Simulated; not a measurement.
# F6NaNbRb2, PBE: a self-consistent calculation at fixed positions

Program: an electronic-structure code (development build), plane waves with its own PAW datasets. The cell is a known structure type with other elements put in, then strained and with its atoms displaced. It was generated, and needn't be a real material.

## Input

Lengths are in Å, energies in eV and positions fractional. Keys for the starting density, mixing and convergence are left out.

```yaml
crystal:
  lattice:
    - [0.003304, 4.161607, 4.138038]
    - [4.134582, 0.008386, 4.132955]
    - [4.136495, 4.158437, 0.006474]
  atoms:
    - { symbol: F, position: [0.771609, 0.261893, 0.207017] }
    - { symbol: F, position: [0.264999, 0.754319, 0.22597] }
    - { symbol: F, position: [0.258103, 0.769522, 0.765929] }
    - { symbol: F, position: [0.75542, 0.27082, 0.717627] }
    - { symbol: F, position: [0.280151, 0.217378, 0.719784] }
    - { symbol: F, position: [0.750631, 0.75779, 0.243233] }
    - { symbol: Na, position: [0.521009, 0.480097, 0.478983] }
    - { symbol: Nb, position: [0.007522, 0.066566, 0.954895] }
    - { symbol: Rb, position: [0.233965, 0.243743, 0.278251] }
    - { symbol: Rb, position: [0.747867, 0.740883, 0.762545] }
kpoints:
  mp_grid: { grid: [4, 4, 4], shift: [0.5, 0.5, 0.5] }
magnetization:
  spin_polarized: false
scf:
  occupations: { method: fermi_dirac }
  lower_state_search: "off"
hamiltonian:
  pseudopotentials: { kind: paw }
  xc: pbe
basis:
  ecutwfc: 420
```

## Result

- Free energy: -17431.3443 eV per cell, -1743.1344 eV per atom (its zero depends on the PAW datasets)
- Energy extrapolated to zero smearing: -17431.1833 eV per cell
- Valence electrons: 82
- k-points at the start of the run: 32
- Spin: not polarised

Electrons near each atom are the smooth valence density's integral over a sphere (radii in Å: F 0.96, Na 1.40, Nb 1.40, Rb 1.40). The spheres may overlap, only waves up to 11 Å⁻¹ are summed, and the values aren't ionic charges.

| Atom | Electrons |
|---|---|
| F 1 | 6.83 |
| F 2 | 6.72 |
| F 3 | 6.74 |
| F 4 | 6.76 |
| F 5 | 6.87 |
| F 6 | 6.71 |
| Na 7 | 9.02 |
| Nb 8 | 12.28 |
| Rb 9 | 7.52 |
| Rb 10 | 7.52 |

Long-wave Fourier components of the smooth valence density, as its integral over the cell times exp(-iG·r), in electrons:

| h k l | d, Å | Re | Im |
|---|---|---|---|
| 1 1 1 | 4.788 | 5.42 | -2.65 |
| 1 0 0 | 4.783 | 1.48 | 0.72 |
| 0 0 1 | 4.778 | 2.03 | 1.69 |
| 0 1 0 | 4.775 | 2.24 | -4.48 |
| 1 0 1 | 4.156 | 16.9 | 1.64 |
| 0 1 1 | 4.134 | 16.8 | 5.37 |
| 1 1 0 | 4.132 | 16.1 | -9.22 |
| 2 1 1 | 2.934 | 10.0 | -3.15 |
| 1 1 2 | 2.933 | 10.6 | 1.37 |
| 1 -1 0 | 2.929 | 9.42 | -1.26 |
| 0 1 -1 | 2.926 | 8.75 | -1.71 |
| 1 2 1 | 2.923 | 9.88 | -2.06 |
| 1 0 -1 | 2.922 | 10.3 | -0.92 |
| 2 1 2 | 2.506 | 3.68 | -0.60 |

This state isn't known to be the ground state.
